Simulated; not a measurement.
# Sb2Te4Ni4, a composed functional: a self-consistent calculation at fixed positions

Program: an electronic-structure code (development build), plane waves with its own PAW datasets. The cell matches entry 1533053 of the Crystallography Open Database, at 1.037 times its volume per atom.

## Input

Lengths are in Å, energies in eV and positions fractional. Keys for the starting density, mixing and convergence are left out.

```yaml
crystal:
  lattice:
    - [3.95103051, 0.0, 0.0]
    - [-1.97551525, 3.42169568, 0.0]
    - [0.0, 0.0, 15.82639277]
  atoms:
    - { symbol: Sb, position: [0.3333, 0.6667, 0.25] }
    - { symbol: Sb, position: [0.6666, 0.3333, 0.75] }
    - { symbol: Te, position: [0.3333, 0.6667, 0.58729] }
    - { symbol: Te, position: [0.6666, 0.3333, 0.08729] }
    - { symbol: Te, position: [0.3333, 0.6667, 0.91271] }
    - { symbol: Te, position: [0.6667, 0.3334, 0.41271] }
    - { symbol: Ni, position: [0.0, 0.0, 0.1658] }
    - { symbol: Ni, position: [0.0, 0.0, 0.6658] }
    - { symbol: Ni, position: [0.0, 0.0, 0.3342] }
    - { symbol: Ni, position: [0.0, 0.0, 0.8342] }
kpoints:
  mp_grid: { grid: [5, 5, 2], shift: [0.0, 0.0, 0.5] }
magnetization:
  spin_polarized: false
scf:
  occupations: { method: fermi_dirac }
  lower_state_search: "off"
hamiltonian:
  pseudopotentials: { kind: paw }
  xc: { exchange: r2scan, correlation: pbe }
basis:
  ecutwfc: 500
```

## Result

- Free energy: -64356.3275 eV per cell, -6435.6328 eV per atom (its zero depends on the PAW datasets)
- Energy extrapolated to zero smearing: -64356.2225 eV per cell
- Valence electrons: 166
- k-points at the start of the run: 25
- Spin: not polarised

Electrons near each atom are the smooth valence density's integral over a sphere (radii in Å: Sb 1.40, Te 1.40, Ni 1.38). The spheres may overlap, only waves up to 11 Å⁻¹ are summed, and the values aren't ionic charges.

| Atom | Electrons |
|---|---|
| Sb 1 | 13.15 |
| Sb 2 | 13.15 |
| Te 3 | 14.11 |
| Te 4 | 14.11 |
| Te 5 | 14.11 |
| Te 6 | 14.11 |
| Ni 7 | 17.77 |
| Ni 8 | 17.77 |
| Ni 9 | 17.77 |
| Ni 10 | 17.77 |

Long-wave Fourier components of the smooth valence density, as its integral over the cell times exp(-iG·r), in electrons:

| h k l | d, Å | Re | Im |
|---|---|---|---|
| 0 0 2 | 7.913 | -34.3 | 0.00 |
| 0 0 4 | 3.957 | -36.8 | 0.00 |
| 0 1 0 | 3.422 | 27.3 | 0.00 |
| 1 0 0 | 3.422 | 27.3 | -0.01 |
| 1 -1 0 | 3.422 | 27.3 | -0.01 |
| 0 1 1 | 3.344 | -1.84 | 0.00 |
| 0 1 -1 | 3.344 | 1.84 | -0.01 |
| 1 0 1 | 3.344 | 1.84 | -0.01 |
| 1 0 -1 | 3.344 | -1.85 | 0.00 |
| 1 -1 1 | 3.344 | -1.84 | 0.00 |
| 1 -1 -1 | 3.344 | 1.84 | 0.00 |
| 0 1 2 | 3.141 | -27.0 | 0.00 |
| 0 1 -2 | 3.141 | -27.0 | 0.01 |
| 1 0 2 | 3.141 | -27.0 | 0.01 |

This state isn't known to be the ground state.
